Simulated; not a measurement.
# As8Ca6, LDA: a self-consistent calculation at fixed positions

Program: an electronic-structure code (development build), plane waves with its own PAW datasets. The cell is a known structure type with other elements put in, at an estimated volume. It was generated, and needn't be a real material.

## Input

Lengths are in Å, energies in eV and positions fractional. Keys for the starting density, mixing and convergence are left out.

```yaml
crystal:
  lattice:
    - [-7.142246, 0.0, 2.873262]
    - [0.0, 0.0, 5.746524]
    - [0.0, 8.610161, 2.873262]
  atoms:
    - { symbol: As, position: [0.8284, 0.8438, 0.9942] }
    - { symbol: As, position: [0.1716, 0.6664, 0.0058] }
    - { symbol: As, position: [0.6716, 0.9222, 0.4942] }
    - { symbol: As, position: [0.3284, 0.088, 0.5058] }
    - { symbol: As, position: [0.3278, 0.3978, 0.841] }
    - { symbol: As, position: [0.6722, 0.5666, 0.159] }
    - { symbol: As, position: [0.1722, 0.9756, 0.341] }
    - { symbol: As, position: [0.8278, 0.4888, 0.659] }
    - { symbol: Ca, position: [0.0, 0.25, 0.0] }
    - { symbol: Ca, position: [0.5, 0.5, 0.5] }
    - { symbol: Ca, position: [0.496, 0.1418, 0.165] }
    - { symbol: Ca, position: [0.504, 0.8028, 0.835] }
    - { symbol: Ca, position: [0.004, 0.8878, 0.665] }
    - { symbol: Ca, position: [0.996, 0.5568, 0.335] }
kpoints:
  mp_grid: { grid: [3, 4, 2], shift: [0.5, 0.0, 0.5] }
magnetization:
  spin_polarized: false
scf:
  occupations: { method: fermi_dirac }
  lower_state_search: "off"
hamiltonian:
  pseudopotentials: { kind: paw }
  xc: lda
basis:
  ecutwfc: 420
```

## Result

- Free energy: -48838.4234 eV per cell, -3488.4588 eV per atom (its zero depends on the PAW datasets)
- Energy extrapolated to zero smearing: -48838.4187 eV per cell
- Valence electrons: 180
- k-points at the start of the run: 12
- Spin: not polarised

Electrons near each atom are the smooth valence density's integral over a sphere (radii in Å: As 1.40, Ca 1.40). The spheres may overlap, only waves up to 11 Å⁻¹ are summed, and the values aren't ionic charges.

| Atom | Electrons |
|---|---|
| As 1 | 14.18 |
| As 2 | 14.18 |
| As 3 | 14.18 |
| As 4 | 14.18 |
| As 5 | 14.12 |
| As 6 | 14.12 |
| As 7 | 14.12 |
| As 8 | 14.12 |
| Ca 9 | 8.46 |
| Ca 10 | 8.46 |
| Ca 11 | 8.47 |
| Ca 12 | 8.46 |
| Ca 13 | 8.46 |
| Ca 14 | 8.46 |

Long-wave Fourier components of the smooth valence density, as its integral over the cell times exp(-iG·r), in electrons:

| h k l | d, Å | Re | Im |
|---|---|---|---|
| 1 0 1 | 5.497 | 11.0 | 0.00 |
| 1 0 -1 | 5.497 | 11.0 | 0.00 |
| 0 1 0 | 5.093 | -1.09 | 20.9 |
| 0 1 1 | 5.093 | -20.9 | -1.09 |
| 1 1 0 | 5.093 | -20.9 | -1.09 |
| 1 1 1 | 5.093 | -1.09 | 20.9 |
| 0 0 2 | 4.305 | 28.7 | 0.00 |
| 0 1 2 | 3.906 | 19.0 | 20.4 |
| 0 1 -1 | 3.906 | -20.4 | 19.0 |
| 1 1 2 | 3.906 | -20.4 | 19.0 |
| 1 1 -1 | 3.906 | 19.0 | 20.4 |
| 1 0 2 | 3.687 | 33.0 | 0.00 |
| 1 0 -2 | 3.687 | -33.0 | 0.00 |
| 1 -1 0 | 3.586 | 16.6 | -19.9 |

This state isn't known to be the ground state.
